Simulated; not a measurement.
# F12Na4Ni4, PBE: a self-consistent calculation at fixed positions

Program: an electronic-structure code (development build), plane waves with its own PAW datasets. The cell is a slab in vacuum. It was generated, and needn't be a real material.

## Input

Lengths are in Å, energies in eV and positions fractional. Keys for the starting density, mixing and convergence are left out.

```yaml
crystal:
  lattice:
    - [3.012898, 0.0, 0.0]
    - [1.492583, 5.016794, 0.0]
    - [0.0, 0.0, 30.26560632]
  atoms:
    - { symbol: F, position: [0.871824, 0.126152, 0.28914495] }
    - { symbol: F, position: [0.974006, 0.183205, 0.53624751] }
    - { symbol: F, position: [0.130435, 0.811874, 0.40024351] }
    - { symbol: F, position: [0.019441, 0.853843, 0.65528481] }
    - { symbol: F, position: [0.627883, 0.765901, 0.32588488] }
    - { symbol: F, position: [0.669611, 0.754957, 0.56722892] }
    - { symbol: F, position: [0.338782, 0.3013, 0.45786219] }
    - { symbol: F, position: [0.33359, 0.269501, 0.70090555] }
    - { symbol: F, position: [0.298719, 0.303655, 0.35006216] }
    - { symbol: F, position: [0.430815, 0.228509, 0.60237307] }
    - { symbol: F, position: [0.591285, 0.739173, 0.47511297] }
    - { symbol: F, position: [0.693004, 0.769904, 0.71915316] }
    - { symbol: Na, position: [0.249862, 0.529941, 0.28084684] }
    - { symbol: Na, position: [0.258896, 0.516149, 0.52673952] }
    - { symbol: Na, position: [0.68649, 0.511881, 0.41333326] }
    - { symbol: Na, position: [0.786364, 0.508573, 0.65754287] }
    - { symbol: Ni, position: [0.027144, 0.968874, 0.34407346], spin: 2.0 }
    - { symbol: Ni, position: [0.033724, 0.976314, 0.58509748], spin: 2.0 }
    - { symbol: Ni, position: [0.978762, 0.01217, 0.46634511], spin: 2.0 }
    - { symbol: Ni, position: [0.961303, 0.052278, 0.70868427], spin: 2.0 }
kpoints:
  mp_grid: { grid: [6, 4, 1], shift: [0.0, 0.5, 0.0] }
magnetization:
  spin_polarized: true
scf:
  occupations: { method: fermi_dirac }
hamiltonian:
  pseudopotentials: { kind: paw }
  xc: pbe
efield:
  axis: 3
  dipole_correction: true
basis:
  ecutwfc: 420
```

## Result

- Free energy: -39009.4615 eV per cell, -1950.4731 eV per atom (its zero depends on the PAW datasets)
- Energy extrapolated to zero smearing: -39009.4206 eV per cell
- Valence electrons: 192
- k-points at the start of the run: 12
- Spin: collinear
- Total spin moment of the cell: about 8.0 μB

Electrons near each atom are the smooth valence density's integral over a sphere (radii in Å: F 0.96, Na 1.40, Ni 1.38). The spheres may overlap, only waves up to 11 Å⁻¹ are summed, and the values aren't ionic charges. The spin moments are the program's own, from other spheres that don't overlap.

| Atom | Electrons | Spin moment, μB |
|---|---|---|
| F 1 | 6.72 | 0.07 |
| F 2 | 6.75 | 0.11 |
| F 3 | 6.75 | 0.08 |
| F 4 | 6.73 | 0.12 |
| F 5 | 6.76 | 0.12 |
| F 6 | 6.76 | 0.09 |
| F 7 | 6.71 | 0.07 |
| F 8 | 6.77 | 0.09 |
| F 9 | 6.66 | 0.10 |
| F 10 | 6.71 | 0.11 |
| F 11 | 6.72 | 0.08 |
| F 12 | 6.70 | 0.12 |
| Na 13 | 8.26 | 0.00 |
| Na 14 | 8.48 | 0.00 |
| Na 15 | 8.64 | 0.00 |
| Na 16 | 8.44 | 0.00 |
| Ni 17 | 18.09 | 1.63 |
| Ni 18 | 17.99 | 1.61 |
| Ni 19 | 17.21 | 1.52 |
| Ni 20 | 17.99 | 1.54 |

Long-wave Fourier components of the smooth valence density, as the integral over the cell of the density times exp(-iG·r), in electrons:

| h k l | d, Å | Re | Im |
|---|---|---|---|
| 0 0 1 | 30.266 | -125 | 5.66 |
| 0 0 2 | 15.133 | 3.90 | -0.61 |
| 0 0 3 | 10.088 | 42.4 | -6.30 |
| 0 0 4 | 7.566 | -0.21 | 0.79 |
| 0 0 5 | 6.053 | -35.5 | 10.8 |
| 0 0 6 | 5.044 | 9.52 | -6.49 |
| 0 1 0 | 5.017 | 41.9 | 3.58 |
| 0 1 1 | 4.949 | -22.4 | 6.48 |
| 0 1 -1 | 4.949 | -30.9 | -13.8 |
| 0 1 2 | 4.762 | -7.22 | -2.06 |
| 0 1 -2 | 4.762 | 3.60 | 6.56 |
| 0 1 3 | 4.492 | 15.7 | -1.39 |
| 0 1 -3 | 4.492 | 11.7 | 6.59 |
| 0 0 7 | 4.324 | 31.2 | -18.7 |

A later search on this cell and these settings reached a state 1.8 meV per atom lower, so the state above isn't the ground state.
